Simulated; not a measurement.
# F3KMn, Hartree-Fock: a self-consistent calculation at fixed positions

Program: an electronic-structure code (development build), plane waves with its own PAW datasets. The cell is strained, with displaced atoms. It was generated, and needn't be a real material.

## Input

Lengths are in Å, energies in eV and positions fractional. Keys for the starting density, mixing and convergence are left out.

```yaml
crystal:
  lattice:
    - [4.224924, 0.001728, 0.00126]
    - [0.001728, 4.202645, -0.001134]
    - [0.00126, -0.001134, 4.223402]
  atoms:
    - { symbol: F, position: [0.512462, 3.0e-05, 0.987658], spin: 0.0 }
    - { symbol: F, position: [0.991196, 0.510241, 0.993908], spin: 0.0 }
    - { symbol: F, position: [0.006122, 0.003174, 0.485907], spin: 0.0 }
    - { symbol: K, position: [0.508073, 0.489777, 0.493346], spin: 0.0 }
    - { symbol: Mn, position: [0.012295, 0.000634, 0.003329], spin: 4.5 }
kpoints:
  mp_grid: { grid: [3, 3, 3], shift: [0, 0, 0] }
magnetization:
  spin_polarized: true
scf:
  occupations: { method: fermi_dirac }
hamiltonian:
  pseudopotentials: { kind: paw }
  xc: hf
basis:
  ecutwfc: 420
```

## Result

The hybrid ran on the mesh above. Its free energy and density were then corrected to a 4×4×4 mesh, by adding the change that a PBE run showed between the two meshes.

- Free energy: -7799.2996 eV per cell, -1559.8599 eV per atom (its zero depends on the PAW datasets)
- Valence electrons: 45
- k-points at the start of the run: 14
- Spin: collinear
- Total spin moment of the cell: about 5.0 μB

Electrons near each atom are the smooth valence density's integral over a sphere (radii in Å: F 0.96, K 1.40, Mn 1.40). The spheres may overlap, only waves up to 11 Å⁻¹ are summed, and the values aren't ionic charges. The spin moments are the program's own, from other spheres that don't overlap.

| Atom | Electrons | Spin moment, μB |
|---|---|---|
| F 1 | 6.85 | 0.04 |
| F 2 | 6.86 | 0.04 |
| F 3 | 6.86 | 0.04 |
| K 4 | 7.79 | 0.00 |
| Mn 5 | 14.06 | 4.35 |

Long-wave Fourier components of the smooth valence density, as its integral over the cell times exp(-iG·r), in electrons:

| h k l | d, Å | Re | Im |
|---|---|---|---|
| 1 0 0 | 4.225 | 11.9 | 0.02 |
| 0 0 1 | 4.223 | 12.0 | -0.34 |
| 0 1 0 | 4.203 | 12.0 | -0.17 |
| 1 0 1 | 2.988 | 9.65 | -0.81 |
| 1 0 -1 | 2.986 | 9.79 | 0.64 |
| 1 1 0 | 2.981 | 9.68 | -0.61 |
| 0 1 -1 | 2.980 | 9.75 | 1.04 |
| 1 -1 0 | 2.978 | 9.70 | -1.67 |
| 0 1 1 | 2.978 | 9.67 | 0.47 |
| 1 1 1 | 2.435 | -9.68 | -1.45 |
| 1 1 -1 | 2.435 | -9.53 | 1.28 |
| 1 -1 1 | 2.435 | -9.59 | -1.68 |
| 1 -1 -1 | 2.433 | -9.49 | 1.04 |
| 2 0 0 | 2.112 | 24.1 | -2.12 |

This state isn't known to be the ground state.
